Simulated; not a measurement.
# Pb2Sb2O4Cl2, PBE: a self-consistent calculation at fixed positions

Program: an electronic-structure code (development build), plane waves with its own PAW datasets. The cell is strained, with displaced atoms. It was generated, and needn't be a real material.

## Input

Lengths are in Å, energies in eV and positions fractional. Keys for the starting density, mixing and convergence are left out.

```yaml
crystal:
  lattice:
    - [5.659721, 0.001459, 0.009922]
    - [2.828266, -6.171403, -0.003068]
    - [-0.009648, -0.007144, -5.470278]
  atoms:
    - { symbol: Pb, position: [0.39821, 0.252991, 0.7739] }
    - { symbol: Pb, position: [0.6097, 0.778463, 0.242238] }
    - { symbol: Sb, position: [0.049451, 0.847226, 0.743623] }
    - { symbol: Sb, position: [0.921933, 0.13545, 0.236642] }
    - { symbol: O, position: [0.202829, 0.984135, 0.029003] }
    - { symbol: O, position: [0.81159, 0.013619, 0.527718] }
    - { symbol: O, position: [0.787424, 0.001091, 0.998883] }
    - { symbol: O, position: [0.216416, 0.989681, 0.499245] }
    - { symbol: Cl, position: [0.771718, 0.515564, 0.77206] }
    - { symbol: Cl, position: [0.232776, 0.503012, 0.262466] }
kpoints:
  mp_grid: { grid: [4, 3, 4], shift: [0.5, 0.5, 0.5] }
magnetization:
  spin_polarized: false
scf:
  occupations: { method: fermi_dirac, width: 0.0108 }
  lower_state_search: "off"
hamiltonian:
  pseudopotentials: { kind: paw }
  xc: pbe
basis:
  ecutwfc: 420
```

## Result

- Free energy: -41210.8961 eV per cell, -4121.0896 eV per atom (its zero depends on the PAW datasets)
- Energy extrapolated to zero smearing: -41210.8961 eV per cell
- Valence electrons: 96
- k-points at the start of the run: 24
- Spin: not polarised

Electrons near each atom are the smooth valence density's integral over a sphere (radii in Å: Pb 1.40, Sb 1.40, O 0.95, Cl 1.28). The spheres may overlap, only waves up to 11 Å⁻¹ are summed, and the values aren't ionic charges.

| Atom | Electrons |
|---|---|
| Pb 1 | 11.74 |
| Pb 2 | 11.79 |
| Sb 3 | 13.78 |
| Sb 4 | 13.81 |
| O 5 | 5.79 |
| O 6 | 5.90 |
| O 7 | 5.85 |
| O 8 | 5.69 |
| Cl 9 | 6.18 |
| Cl 10 | 6.18 |

Long-wave Fourier components of the smooth valence density, as its integral over the cell times exp(-iG·r), in electrons:

| h k l | d, Å | Re | Im |
|---|---|---|---|
| 0 1 0 | 6.172 | 27.9 | 1.80 |
| 0 0 1 | 5.470 | 3.01 | -0.19 |
| 1 0 0 | 5.146 | 12.5 | 2.11 |
| 1 1 0 | 5.144 | 11.9 | 4.67 |
| 0 1 1 | 4.099 | 1.62 | -4.07 |
| 0 1 -1 | 4.088 | -1.52 | 1.37 |
| 1 0 -1 | 3.756 | -9.70 | 0.74 |
| 1 1 -1 | 3.751 | 14.5 | 0.41 |
| 1 1 1 | 3.743 | -17.0 | -0.25 |
| 1 0 1 | 3.740 | 7.13 | 2.21 |
| 1 -1 0 | 3.329 | 17.1 | 0.59 |
| 1 2 0 | 3.327 | 22.7 | -2.23 |
| 0 2 0 | 3.086 | 6.12 | 2.27 |
| 1 -1 -1 | 2.849 | -32.0 | -1.78 |

This state isn't known to be the ground state.
